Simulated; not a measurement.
# Rh4Si4, PBE: a self-consistent calculation at fixed positions

Program: an electronic-structure code (development build), plane waves with its own PAW datasets. The cell matches entry 1540903 of the Crystallography Open Database, at 0.997 times its volume per atom.

## Input

Lengths are in Å, energies in eV and positions fractional. Keys for the starting density, mixing and convergence are left out.

```yaml
crystal:
  lattice:
    - [4.583044, 0.0, 0.0]
    - [0.0, 4.563066, 0.0]
    - [2.166218, 0.0, 4.972833]
  atoms:
    - { symbol: Rh, position: [0.2, 0.8501, 0.1006] }
    - { symbol: Rh, position: [0.3, 0.3501, 0.3994] }
    - { symbol: Rh, position: [0.8, 0.1499, 0.8994] }
    - { symbol: Rh, position: [0.7, 0.6499, 0.6006] }
    - { symbol: Si, position: [0.197, 0.862, 0.606] }
    - { symbol: Si, position: [0.303, 0.362, 0.894] }
    - { symbol: Si, position: [0.803, 0.138, 0.394] }
    - { symbol: Si, position: [0.697, 0.638, 0.106] }
kpoints:
  mp_grid: { grid: [4, 4, 4], shift: [0.0, 0.0, 0.0] }
magnetization:
  spin_polarized: false
scf:
  occupations: { method: methfessel_paxton, width: 0.1212 }
  lower_state_search: "off"
hamiltonian:
  pseudopotentials: { kind: paw }
  xc: pbe
basis:
  ecutwfc: 420
```

## Result

- Free energy: -28160.6606 eV per cell, -3520.0826 eV per atom (its zero depends on the PAW datasets)
- Energy extrapolated to zero smearing: -28160.6606 eV per cell
- Valence electrons: 84
- k-points at the start of the run: 30
- Spin: not polarised

Electrons near each atom are the smooth valence density's integral over a sphere (radii in Å: Rh 1.40, Si 1.40). The spheres may overlap, only waves up to 11 Å⁻¹ are summed, and the values aren't ionic charges.

| Atom | Electrons |
|---|---|
| Rh 1 | 16.70 |
| Rh 2 | 16.70 |
| Rh 3 | 16.70 |
| Rh 4 | 16.70 |
| Si 5 | 3.86 |
| Si 6 | 3.86 |
| Si 7 | 3.86 |
| Si 8 | 3.86 |

Long-wave Fourier components of the smooth valence density, as its integral over the cell times exp(-iG·r), in electrons:

| h k l | d, Å | Re | Im |
|---|---|---|---|
| 1 0 1 | 4.122 | -13.8 | 0.00 |
| 0 1 1 | 3.362 | 19.3 | 0.00 |
| 0 1 -1 | 3.362 | 19.3 | 0.00 |
| 1 1 0 | 3.091 | 9.01 | 0.00 |
| 1 -1 0 | 3.091 | 9.01 | 0.00 |
| 1 1 1 | 3.059 | 30.3 | 0.00 |
| 1 -1 1 | 3.059 | -30.3 | 0.00 |
| 1 0 -1 | 2.719 | 29.3 | 0.00 |
| 0 0 2 | 2.486 | 11.2 | 0.00 |
| 1 1 -1 | 2.336 | 15.1 | 0.00 |
| 1 -1 -1 | 2.336 | -15.1 | 0.00 |
| 1 1 2 | 2.294 | -16.1 | 0.00 |
| 1 -1 2 | 2.294 | -16.1 | 0.00 |
| 0 2 0 | 2.281 | -10.0 | 0.00 |

This state isn't known to be the ground state.
